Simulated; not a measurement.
# Br5Pr2, PBE: a self-consistent calculation at fixed positions

Program: an electronic-structure code (development build), plane waves with its own PAW datasets. The cell is a crystal's, with a point defect. It was generated, and needn't be a real material.

## Input

Lengths are in Å, energies in eV and positions fractional. Keys for the starting density, mixing and convergence are left out.

```yaml
crystal:
  lattice:
    - [3.862424, 6.917651, 0.013127]
    - [-3.836839, 6.902879, -0.03431]
    - [0.026436, -0.006815, 4.389654]
  atoms:
    - { symbol: Br, position: [0.315882, 0.090846, 0.250261] }
    - { symbol: Br, position: [0.915, 0.369867, 0.745101] }
    - { symbol: Br, position: [0.697884, 0.920379, 0.751885] }
    - { symbol: Br, position: [0.08266, 0.628989, 0.243339] }
    - { symbol: Br, position: [0.396635, 0.694973, 0.750646] }
    - { symbol: Pr, position: [0.669925, 0.685756, 0.233057] }
    - { symbol: Pr, position: [0.311128, 0.37125, 0.744474] }
kpoints:
  mp_grid: { grid: [3, 3, 4], shift: [0.0, 0.5, 0.0] }
magnetization:
  spin_polarized: false
scf:
  occupations: { method: fermi_dirac }
  lower_state_search: "off"
hamiltonian:
  pseudopotentials: { kind: paw }
  xc: pbe
basis:
  ecutwfc: 420
```

## Result

- Free energy: -27796.0102 eV per cell, -3970.8586 eV per atom (its zero depends on the PAW datasets)
- Energy extrapolated to zero smearing: -27795.4171 eV per cell
- Valence electrons: 61
- k-points at the start of the run: 19
- Spin: not polarised

Electrons near each atom are the smooth valence density's integral over a sphere (radii in Å: Br 1.40, Pr 1.40). The spheres may overlap, only waves up to 11 Å⁻¹ are summed, and the values aren't ionic charges.

| Atom | Electrons |
|---|---|
| Br 1 | 6.14 |
| Br 2 | 6.10 |
| Br 3 | 6.15 |
| Br 4 | 6.17 |
| Br 5 | 6.14 |
| Pr 6 | 10.40 |
| Pr 7 | 10.41 |

Long-wave Fourier components of the smooth valence density, as its integral over the cell times exp(-iG·r), in electrons:

| h k l | d, Å | Re | Im |
|---|---|---|---|
| 1 1 0 | 6.910 | -18.1 | -1.31 |
| 1 0 0 | 6.737 | -7.70 | -3.88 |
| 0 1 0 | 6.715 | -11.3 | 7.28 |
| 0 0 1 | 4.389 | 0.73 | 4.79 |
| 2 1 0 | 3.960 | 11.3 | -0.88 |
| 1 2 0 | 3.946 | 2.60 | 0.57 |
| 1 -1 0 | 3.849 | 6.69 | 7.55 |
| 1 1 -1 | 3.710 | 6.81 | -5.82 |
| 1 1 1 | 3.700 | -7.59 | 4.74 |
| 0 1 -1 | 3.695 | -9.87 | 4.54 |
| 1 0 1 | 3.693 | 3.69 | -1.31 |
| 1 0 -1 | 3.662 | -4.20 | 2.89 |
| 0 1 1 | 3.654 | 9.51 | -2.24 |
| 2 2 0 | 3.455 | -9.20 | -2.27 |

This state isn't known to be the ground state.
